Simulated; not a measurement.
# Y4C4I4, a composed functional: a self-consistent calculation at fixed positions

Program: an electronic-structure code (development build), plane waves with its own PAW datasets. The cell is strained, with displaced atoms. It was generated, and needn't be a real material.

## Input

Lengths are in Å, energies in eV and positions fractional. Keys for the starting density, mixing and convergence are left out.

```yaml
crystal:
  lattice:
    - [3.560689, 5.827382, 0.061195]
    - [3.601838, -1.967914, -0.028019]
    - [0.558545, -0.122855, -10.30649]
  atoms:
    - { symbol: "Y", position: [0.079048, 0.248662, 0.874654] }
    - { symbol: "Y", position: [0.574917, 0.704442, 0.86541] }
    - { symbol: "Y", position: [0.412009, 0.271157, 0.146298] }
    - { symbol: "Y", position: [0.916218, 0.770192, 0.136031] }
    - { symbol: C, position: [0.218854, 0.634479, 0.959197] }
    - { symbol: C, position: [0.715214, 0.125772, 0.971627] }
    - { symbol: C, position: [0.298556, 0.85322, 0.019662] }
    - { symbol: C, position: [0.799777, 0.367632, 0.033007] }
    - { symbol: I, position: [0.077353, 0.265188, 0.338499] }
    - { symbol: I, position: [0.59097, 0.735192, 0.335513] }
    - { symbol: I, position: [0.408908, 0.266565, 0.66562] }
    - { symbol: I, position: [0.913895, 0.776052, 0.675409] }
kpoints:
  mp_grid: { grid: [3, 5, 2], shift: [0.5, 0.5, 0.5] }
magnetization:
  spin_polarized: false
scf:
  occupations: { method: fermi_dirac }
  lower_state_search: "off"
hamiltonian:
  pseudopotentials: { kind: paw }
  xc: { exchange: rpw86, correlation: lda }
basis:
  ecutwfc: 420
```

## Result

- Free energy: -47277.6647 eV per cell, -3939.8054 eV per atom (its zero depends on the PAW datasets)
- Energy extrapolated to zero smearing: -47277.5957 eV per cell
- Valence electrons: 128
- k-points at the start of the run: 15
- Spin: not polarised

Electrons near each atom are the smooth valence density's integral over a sphere (radii in Å: Y 1.40, C 1.06, I 1.40). The spheres may overlap, only waves up to 11 Å⁻¹ are summed, and the values aren't ionic charges.

| Atom | Electrons |
|---|---|
| Y 1 | 9.09 |
| Y 2 | 8.94 |
| Y 3 | 8.90 |
| Y 4 | 9.03 |
| C 5 | 4.49 |
| C 6 | 4.20 |
| C 7 | 4.41 |
| C 8 | 4.26 |
| I 9 | 15.22 |
| I 10 | 15.23 |
| I 11 | 15.22 |
| I 12 | 15.23 |

Long-wave Fourier components of the smooth valence density, as its integral over the cell times exp(-iG·r), in electrons:

| h k l | d, Å | Re | Im |
|---|---|---|---|
| 0 0 1 | 10.303 | 9.44 | 0.25 |
| 1 0 0 | 6.821 | 0.90 | 0.29 |
| 1 0 1 | 5.704 | 1.97 | -0.10 |
| 1 0 -1 | 5.671 | -0.65 | 0.03 |
| 0 0 2 | 5.152 | -19.5 | 2.30 |
| 1 0 2 | 4.123 | -0.15 | -0.19 |
| 1 0 -2 | 4.099 | 0.59 | -1.84 |
| 0 1 0 | 4.092 | -3.69 | -0.07 |
| 0 1 1 | 3.884 | -1.10 | 2.44 |
| 0 1 -1 | 3.728 | 0.48 | -0.34 |
| 1 1 0 | 3.586 | -24.6 | 0.81 |
| 1 1 1 | 3.447 | -9.70 | 2.12 |
| 1 -1 0 | 3.437 | 30.5 | 2.96 |
| 0 0 3 | 3.434 | 34.3 | -0.32 |

This state isn't known to be the ground state.
